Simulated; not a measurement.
# O6NiMoSr2, a composed functional: a self-consistent calculation at fixed positions

Program: an electronic-structure code (development build), plane waves with its own PAW datasets. The cell matches entry 4031530 of the Crystallography Open Database, at 0.982 times its volume per atom.

## Input

Lengths are in Å, energies in eV and positions fractional. Keys for the starting density, mixing and convergence are left out.

```yaml
crystal:
  lattice:
    - [0.0, 5.515517, 0.0]
    - [5.515517, 0.0, 0.0]
    - [2.757758, 2.757758, -3.923666]
  atoms:
    - { symbol: O, position: [0.2426, 0.2426, 0.5148] }
    - { symbol: O, position: [0.7574, 0.7574, 0.4852] }
    - { symbol: Ni, position: [0.5, 0.5, 0.0] }
    - { symbol: Mo, position: [0.0, 0.0, 0.0] }
    - { symbol: Sr, position: [0.75, 0.25, 0.5] }
    - { symbol: Sr, position: [0.25, 0.75, 0.5] }
    - { symbol: O, position: [0.2187, 0.2689, 0.0] }
    - { symbol: O, position: [0.2689, 0.7813, 0.0] }
    - { symbol: O, position: [0.7813, 0.7311, 0.0] }
    - { symbol: O, position: [0.7311, 0.2187, 0.0] }
kpoints:
  mp_grid: { grid: [2, 2, 3], shift: [0, 0, 0] }
magnetization:
  spin_polarized: false
scf:
  occupations: { method: fermi_dirac }
hamiltonian:
  pseudopotentials: { kind: paw }
  xc:
    exchange: pbe
    correlation: pbe
    exx: { coeff: 0.194, omega: 0.143 }
basis:
  ecutwfc: 420
```

## Result

The hybrid ran on the mesh above. Its free energy and density were then corrected to a 4×4×5 mesh, by adding the change that a PBE run showed between the two meshes.

- Free energy: -21297.7051 eV per cell, -2129.7705 eV per atom (its zero depends on the PAW datasets)
- Valence electrons: 88
- k-points at the start of the run: 8
- Spin: not polarised

Electrons near each atom are the smooth valence density's integral over a sphere (radii in Å: O 0.95, Ni 1.38, Mo 1.40, Sr 1.40). The spheres may overlap, only waves up to 11 Å⁻¹ are summed, and the values aren't ionic charges.

| Atom | Electrons |
|---|---|
| O 1 | 5.77 |
| O 2 | 5.77 |
| Ni 3 | 18.03 |
| Mo 4 | 13.87 |
| Sr 5 | 8.04 |
| Sr 6 | 8.04 |
| O 7 | 5.76 |
| O 8 | 5.77 |
| O 9 | 5.76 |
| O 10 | 5.77 |

Long-wave Fourier components of the smooth valence density, as its integral over the cell times exp(-iG·r), in electrons:

| h k l | d, Å | Re | Im |
|---|---|---|---|
| 0 1 0 | 4.512 | -4.07 | 0.00 |
| 0 1 1 | 4.512 | -4.07 | 0.00 |
| 1 0 0 | 4.512 | -4.08 | 0.00 |
| 1 0 1 | 4.512 | -4.08 | 0.00 |
| 0 0 1 | 3.924 | 22.5 | 0.00 |
| 1 -1 0 | 3.900 | 21.9 | 0.00 |
| 1 1 1 | 3.900 | 22.0 | 0.00 |
| 1 1 0 | 2.766 | 19.2 | 0.00 |
| 1 -1 1 | 2.766 | 19.2 | 0.00 |
| 1 -1 -1 | 2.766 | 19.2 | 0.00 |
| 1 1 2 | 2.766 | 19.2 | 0.00 |
| 0 2 1 | 2.758 | 20.5 | 0.00 |
| 2 0 1 | 2.758 | 20.5 | 0.00 |
| 0 1 2 | 2.364 | -6.71 | 0.00 |

This state isn't known to be the ground state.
